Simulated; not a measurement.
# Sm4Ge6Li4, r2SCAN: a self-consistent calculation at fixed positions

Program: an electronic-structure code (development build), plane waves with its own PAW datasets. The cell matches entry 4328554 of the Crystallography Open Database, at 1.032 times its volume per atom.

## Input

Lengths are in Å, energies in eV and positions fractional. Keys for the starting density, mixing and convergence are left out.

```yaml
crystal:
  lattice:
    - [2.20906648, 9.34457353, 0.0]
    - [2.20906648, -9.34457353, 0.0]
    - [0.0, 0.0, -6.91247825]
  atoms:
    - { symbol: Sm, position: [0.44795, 0.55205, 0.75] }
    - { symbol: Sm, position: [0.55205, 0.44795, 0.25] }
    - { symbol: Sm, position: [0.65767, 0.34233, 0.75] }
    - { symbol: Sm, position: [0.34233, 0.65767, 0.25] }
    - { symbol: Ge, position: [0.06202, 0.93798, 0.93314] }
    - { symbol: Ge, position: [0.93798, 0.06202, 0.43314] }
    - { symbol: Ge, position: [0.93798, 0.06202, 0.06686] }
    - { symbol: Ge, position: [0.06202, 0.93798, 0.56686] }
    - { symbol: Ge, position: [0.2798, 0.7202, 0.75] }
    - { symbol: Ge, position: [0.7202, 0.2798, 0.25] }
    - { symbol: Li, position: [0.1912, 0.8088, 0.4359] }
    - { symbol: Li, position: [0.8088, 0.1912, 0.9359] }
    - { symbol: Li, position: [0.8088, 0.1912, 0.5641] }
    - { symbol: Li, position: [0.1912, 0.8088, 0.0641] }
kpoints:
  mp_grid: { grid: [4, 4, 3], shift: [0.5, 0.5, 0.0] }
magnetization:
  spin_polarized: false
scf:
  occupations: { method: fermi_dirac }
hamiltonian:
  pseudopotentials: { kind: paw }
  xc: r2scan
basis:
  ecutwfc: 500
```

## Result

- Free energy: -59660.6339 eV per cell, -4261.4739 eV per atom (its zero depends on the PAW datasets)
- Energy extrapolated to zero smearing: -59660.2729 eV per cell
- Valence electrons: 160
- k-points at the start of the run: 24 (the crystal's symmetry wasn't imposed)
- Spin: not polarised

Electrons near each atom are the smooth valence density's integral over a sphere (radii in Å: Sm 1.40, Ge 1.40, Li 1.40). The spheres may overlap, only waves up to 11 Å⁻¹ are summed, and the values aren't ionic charges.

| Atom | Electrons |
|---|---|
| Sm 1 | 13.68 |
| Sm 2 | 13.68 |
| Sm 3 | 13.70 |
| Sm 4 | 13.70 |
| Ge 5 | 13.13 |
| Ge 6 | 13.13 |
| Ge 7 | 13.13 |
| Ge 8 | 13.13 |
| Ge 9 | 13.02 |
| Ge 10 | 13.02 |
| Li 11 | 2.94 |
| Li 12 | 2.94 |
| Li 13 | 2.94 |
| Li 14 | 2.94 |

Long-wave Fourier components of the smooth valence density, as its integral over the cell times exp(-iG·r), in electrons:

| h k l | d, Å | Re | Im |
|---|---|---|---|
| 1 -1 0 | 9.345 | 16.4 | 0.00 |
| 1 -1 1 | 5.557 | 10.4 | 0.01 |
| 1 -1 -1 | 5.557 | -10.4 | 0.01 |
| 2 -2 0 | 4.672 | 8.73 | 0.00 |
| 0 1 0 | 4.300 | 7.26 | 0.00 |
| 1 0 0 | 4.300 | 7.26 | 0.00 |
| 2 -2 1 | 3.871 | 0.44 | 0.01 |
| 2 -2 -1 | 3.871 | -0.44 | 0.01 |
| 0 1 1 | 3.651 | -14.4 | 0.01 |
| 0 1 -1 | 3.651 | 14.4 | 0.01 |
| 1 0 1 | 3.651 | 14.4 | -0.01 |
| 1 0 -1 | 3.651 | -14.4 | -0.01 |
| 1 -2 0 | 3.604 | 29.3 | 0.00 |
| 2 -1 0 | 3.604 | 29.3 | 0.00 |

This state isn't known to be the ground state.
